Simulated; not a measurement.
# Cd4Mo4Pb2, r2SCAN: a self-consistent calculation at fixed positions

Program: an electronic-structure code (development build), plane waves with its own PAW datasets. The cell is a known structure type with other elements put in, at an estimated volume. It was generated, and needn't be a real material.

## Input

Lengths are in Å, energies in eV and positions fractional. Keys for the starting density, mixing and convergence are left out.

```yaml
crystal:
  lattice:
    - [6.653039, 0.0, 0.0]
    - [0.0, 3.252632, 0.0]
    - [-2.546036, 0.0, 9.216308]
  atoms:
    - { symbol: Cd, position: [0.2783, 0.25, 0.9891] }
    - { symbol: Cd, position: [0.7217, 0.75, 0.0109] }
    - { symbol: Mo, position: [0.6645, 0.25, 0.4802] }
    - { symbol: Mo, position: [0.3355, 0.75, 0.5198] }
    - { symbol: Pb, position: [0.9971, 0.25, 0.3378] }
    - { symbol: Pb, position: [0.0029, 0.75, 0.6622] }
    - { symbol: Cd, position: [0.526, 0.25, 0.6933] }
    - { symbol: Cd, position: [0.474, 0.75, 0.3067] }
    - { symbol: Mo, position: [0.8943, 0.25, 0.8857] }
    - { symbol: Mo, position: [0.1057, 0.75, 0.1143] }
kpoints:
  mp_grid: { grid: [3, 6, 2], shift: [0.0, 0.5, 0.0] }
magnetization:
  spin_polarized: false
scf:
  occupations: { method: fermi_dirac }
  lower_state_search: "off"
hamiltonian:
  pseudopotentials: { kind: paw }
  xc: r2scan
basis:
  ecutwfc: 500
```

## Result

- Free energy: -76770.6750 eV per cell, -7677.0675 eV per atom (its zero depends on the PAW datasets)
- Energy extrapolated to zero smearing: -76770.5250 eV per cell
- Valence electrons: 164
- k-points at the start of the run: 12
- Spin: not polarised

Electrons near each atom are the smooth valence density's integral over a sphere (radii in Å: Cd 1.40, Mo 1.40, Pb 1.40). The spheres may overlap, only waves up to 11 Å⁻¹ are summed, and the values aren't ionic charges.

| Atom | Electrons |
|---|---|
| Cd 1 | 19.14 |
| Cd 2 | 19.14 |
| Mo 3 | 12.94 |
| Mo 4 | 12.94 |
| Pb 5 | 12.20 |
| Pb 6 | 12.20 |
| Cd 7 | 19.34 |
| Cd 8 | 19.34 |
| Mo 9 | 12.92 |
| Mo 10 | 12.92 |

Long-wave Fourier components of the smooth valence density, as its integral over the cell times exp(-iG·r), in electrons:

| h k l | d, Å | Re | Im |
|---|---|---|---|
| 0 0 1 | 9.216 | 4.87 | 0.00 |
| 1 0 0 | 6.413 | -11.5 | 0.00 |
| 1 0 -1 | 6.077 | 29.9 | 0.00 |
| 1 0 1 | 4.709 | 9.56 | 0.00 |
| 0 0 2 | 4.608 | 22.1 | 0.00 |
| 1 0 -2 | 4.328 | 11.0 | 0.00 |
| 1 0 2 | 3.344 | -5.38 | 0.00 |
| 2 0 -1 | 3.315 | -29.6 | 0.00 |
| 2 0 0 | 3.206 | 12.4 | 0.00 |
| 1 0 -3 | 3.112 | -16.6 | 0.00 |
| 0 0 3 | 3.072 | 42.6 | 0.00 |
| 0 1 1 | 3.067 | 22.7 | 0.00 |
| 0 1 -1 | 3.067 | -22.7 | 0.00 |
| 2 0 -2 | 3.038 | -38.9 | 0.00 |

This state isn't known to be the ground state.
